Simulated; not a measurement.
# Co2Cr4, a composed functional: a self-consistent calculation at fixed positions

Program: an electronic-structure code (development build), plane waves with its own PAW datasets. The cell is strained, with displaced atoms. It was generated, and needn't be a real material.

## Input

Lengths are in Å, energies in eV and positions fractional. Keys for the starting density, mixing and convergence are left out.

```yaml
crystal:
  lattice:
    - [-0.112329, 4.177366, 4.177205]
    - [4.084415, -0.005082, 4.069958]
    - [4.074201, 4.059906, 0.005132]
  atoms:
    - { symbol: Co, position: [0.99424, 0.00245, 0.003269] }
    - { symbol: Co, position: [0.244504, 0.249624, 0.251593] }
    - { symbol: Cr, position: [0.614721, 0.632359, 0.621763] }
    - { symbol: Cr, position: [0.125105, 0.617014, 0.634714] }
    - { symbol: Cr, position: [0.619043, 0.633913, 0.120506] }
    - { symbol: Cr, position: [0.618444, 0.133009, 0.636318] }
kpoints:
  mp_grid: { grid: [4, 4, 4], shift: [0.5, 0.0, 0.0] }
magnetization:
  spin_polarized: false
scf:
  occupations: { method: fermi_dirac }
  lower_state_search: "off"
hamiltonian:
  pseudopotentials: { kind: paw }
  xc:
    exchange: { pbe: { weight: 1.0, kappa: 1.028, mu: 0.1533 } }
    correlation: pbe
basis:
  ecutwfc: 420
```

## Result

- Free energy: -23612.3105 eV per cell, -3935.3851 eV per atom (its zero depends on the PAW datasets)
- Energy extrapolated to zero smearing: -23611.9771 eV per cell
- Valence electrons: 90
- k-points at the start of the run: 32
- Spin: not polarised

Electrons near each atom are the smooth valence density's integral over a sphere (radii in Å: Co 1.39, Cr 1.40). The spheres may overlap, only waves up to 11 Å⁻¹ are summed, and the values aren't ionic charges.

| Atom | Electrons |
|---|---|
| Co 1 | 15.74 |
| Co 2 | 15.74 |
| Cr 3 | 12.74 |
| Cr 4 | 12.70 |
| Cr 5 | 12.73 |
| Cr 6 | 12.73 |

Long-wave Fourier components of the smooth valence density, as its integral over the cell times exp(-iG·r), in electrons:

| h k l | d, Å | Re | Im |
|---|---|---|---|
| 1 0 0 | 4.894 | -2.34 | 0.99 |
| 0 1 0 | 4.727 | -1.54 | 1.36 |
| 1 1 1 | 4.720 | -2.98 | -0.57 |
| 0 0 1 | 4.712 | -0.55 | 2.42 |
| 0 1 1 | 4.133 | 1.25 | -0.49 |
| 1 1 0 | 4.119 | -0.44 | -0.24 |
| 1 0 1 | 4.119 | 0.57 | -0.13 |
| 1 -1 0 | 2.961 | 24.9 | 2.54 |
| 1 0 -1 | 2.953 | 24.9 | 2.09 |
| 2 1 1 | 2.952 | 24.9 | 0.46 |
| 1 2 1 | 2.883 | 24.7 | 1.32 |
| 1 1 2 | 2.876 | 24.5 | -2.95 |
| 0 1 -1 | 2.874 | 24.5 | 1.21 |
| 1 -1 -1 | 2.534 | 21.4 | 24.4 |

This state isn't known to be the ground state.
